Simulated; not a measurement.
# Se6Zr2, r2SCAN: a self-consistent calculation at fixed positions

Program: an electronic-structure code (development build), plane waves with its own PAW datasets. The cell is a known structure type with other elements put in, at an estimated volume, with no exact symmetry. It was generated, and needn't be a real material.

## Input

Lengths are in Å, energies in eV and positions fractional. Keys for the starting density, mixing and convergence are left out.

```yaml
crystal:
  lattice:
    - [5.4128875, 0.05894172, 0.0228554]
    - [0.04107419, 3.7805921, 0.03777164]
    - [-1.19454694, 0.08042952, 9.39417549]
  atoms:
    - { symbol: Se, position: [0.891521, 0.755095, 0.169538] }
    - { symbol: Se, position: [0.116372, 0.248435, 0.830784] }
    - { symbol: Se, position: [0.45135, 0.752253, 0.169673] }
    - { symbol: Se, position: [0.549257, 0.245535, 0.827948] }
    - { symbol: Zr, position: [0.728878, 0.246933, 0.342785] }
    - { symbol: Zr, position: [0.29057, 0.743938, 0.656791] }
    - { symbol: Se, position: [0.767128, 0.742862, 0.554542] }
    - { symbol: Se, position: [0.238506, 0.244686, 0.445729] }
kpoints:
  mp_grid: { grid: [4, 5, 2], shift: [0.5, 0.0, 0.0] }
magnetization:
  spin_polarized: false
scf:
  occupations: { method: fermi_dirac }
  lower_state_search: "off"
hamiltonian:
  pseudopotentials: { kind: paw }
  xc: r2scan
basis:
  ecutwfc: 500
```

## Result

- Free energy: -41268.5950 eV per cell, -5158.5744 eV per atom (its zero depends on the PAW datasets)
- Energy extrapolated to zero smearing: -41268.5938 eV per cell
- Valence electrons: 120
- k-points at the start of the run: 20
- Spin: not polarised

Electrons near each atom are the smooth valence density's integral over a sphere (radii in Å: Se 1.40, Zr 1.40). The spheres may overlap, only waves up to 11 Å⁻¹ are summed, and the values aren't ionic charges.

| Atom | Electrons |
|---|---|
| Se 1 | 15.10 |
| Se 2 | 15.10 |
| Se 3 | 15.04 |
| Se 4 | 15.10 |
| Zr 5 | 9.92 |
| Zr 6 | 9.93 |
| Se 7 | 15.19 |
| Se 8 | 15.19 |

Long-wave Fourier components of the smooth valence density, as its integral over the cell times exp(-iG·r), in electrons:

| h k l | d, Å | Re | Im |
|---|---|---|---|
| 0 0 1 | 9.398 | -11.5 | 0.10 |
| 1 0 0 | 5.371 | -6.40 | -0.31 |
| 1 0 -1 | 4.930 | -16.2 | 0.83 |
| 0 0 2 | 4.699 | -14.5 | -0.25 |
| 1 0 1 | 4.436 | 9.86 | -1.44 |
| 0 1 0 | 3.779 | 0.75 | -0.01 |
| 1 0 -2 | 3.773 | -3.99 | -0.48 |
| 0 1 1 | 3.531 | 22.9 | -0.60 |
| 0 1 -1 | 3.483 | -21.4 | 0.85 |
| 1 0 2 | 3.340 | 15.1 | 0.31 |
| 0 0 3 | 3.133 | -43.8 | -0.35 |
| 1 1 0 | 3.127 | -18.3 | -0.33 |
| 1 -1 0 | 3.057 | 18.0 | -0.33 |
| 1 1 -1 | 3.017 | 13.0 | 1.45 |

This state isn't known to be the ground state.
